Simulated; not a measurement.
# SbKO6Li6, r2SCAN: a self-consistent calculation at fixed positions

Program: an electronic-structure code (development build), plane waves with its own PAW datasets. The cell is a known structure type with other elements put in, at an estimated volume. It was generated, and needn't be a real material.

## Input

Lengths are in Å, energies in eV and positions fractional. Keys for the starting density, mixing and convergence are left out.

```yaml
crystal:
  lattice:
    - [4.190692, 2.419497, 2.421329]
    - [-4.190692, 2.419497, 2.421329]
    - [0.0, -4.838994, 2.421329]
  atoms:
    - { symbol: Sb, position: [0.0, 0.0, 0.0] }
    - { symbol: K, position: [0.5, 0.5, 0.5] }
    - { symbol: O, position: [0.2781, 0.9103, 0.2781] }
    - { symbol: O, position: [0.2781, 0.2781, 0.9103] }
    - { symbol: O, position: [0.9103, 0.2781, 0.2781] }
    - { symbol: O, position: [0.7219, 0.0897, 0.7219] }
    - { symbol: O, position: [0.0897, 0.7219, 0.7219] }
    - { symbol: O, position: [0.7219, 0.7219, 0.0897] }
    - { symbol: Li, position: [0.6549, 0.3451, 0.0] }
    - { symbol: Li, position: [0.0, 0.6549, 0.3451] }
    - { symbol: Li, position: [0.3451, 0.0, 0.6549] }
    - { symbol: Li, position: [0.3451, 0.6549, 0.0] }
    - { symbol: Li, position: [0.0, 0.3451, 0.6549] }
    - { symbol: Li, position: [0.6549, 0.0, 0.3451] }
kpoints:
  mp_grid: { grid: [4, 4, 4], shift: [0.5, 0.5, 0.5] }
magnetization:
  spin_polarized: false
scf:
  occupations: { method: fermi_dirac, width: 0.0132 }
  lower_state_search: "off"
hamiltonian:
  pseudopotentials: { kind: paw }
  xc: r2scan
basis:
  ecutwfc: 500
```

## Result

- Free energy: -12696.1511 eV per cell, -906.8679 eV per atom (its zero depends on the PAW datasets)
- Energy extrapolated to zero smearing: -12696.1511 eV per cell
- Valence electrons: 78
- k-points at the start of the run: 10
- Spin: not polarised

Electrons near each atom are the smooth valence density's integral over a sphere (radii in Å: Sb 1.40, K 1.40, O 0.95, Li 1.40). The spheres may overlap, only waves up to 11 Å⁻¹ are summed, and the values aren't ionic charges.

| Atom | Electrons |
|---|---|
| Sb 1 | 13.27 |
| K 2 | 7.85 |
| O 3 | 5.72 |
| O 4 | 5.72 |
| O 5 | 5.72 |
| O 6 | 5.72 |
| O 7 | 5.72 |
| O 8 | 5.72 |
| Li 9 | 3.84 |
| Li 10 | 3.84 |
| Li 11 | 3.84 |
| Li 12 | 3.84 |
| Li 13 | 3.84 |
| Li 14 | 3.84 |

Long-wave Fourier components of the smooth valence density, as its integral over the cell times exp(-iG·r), in electrons:

| h k l | d, Å | Re | Im |
|---|---|---|---|
| 0 0 1 | 5.135 | 9.80 | 0.00 |
| 1 0 0 | 5.135 | 9.80 | 0.00 |
| 0 1 0 | 5.135 | 9.80 | 0.00 |
| 1 0 -1 | 4.191 | 6.76 | 0.00 |
| 1 -1 0 | 4.191 | 6.76 | 0.00 |
| 0 1 -1 | 4.191 | 6.76 | 0.00 |
| 0 1 1 | 3.248 | 12.3 | 0.00 |
| 1 0 1 | 3.248 | 12.3 | 0.00 |
| 1 1 0 | 3.248 | 12.3 | 0.00 |
| 1 -1 1 | 3.247 | 15.3 | 0.00 |
| 1 -1 -1 | 3.247 | 15.3 | 0.00 |
| 1 1 -1 | 3.247 | 15.3 | 0.00 |
| 0 0 2 | 2.567 | 1.05 | 0.00 |
| 2 0 0 | 2.567 | 1.05 | 0.00 |

This state isn't known to be the ground state.
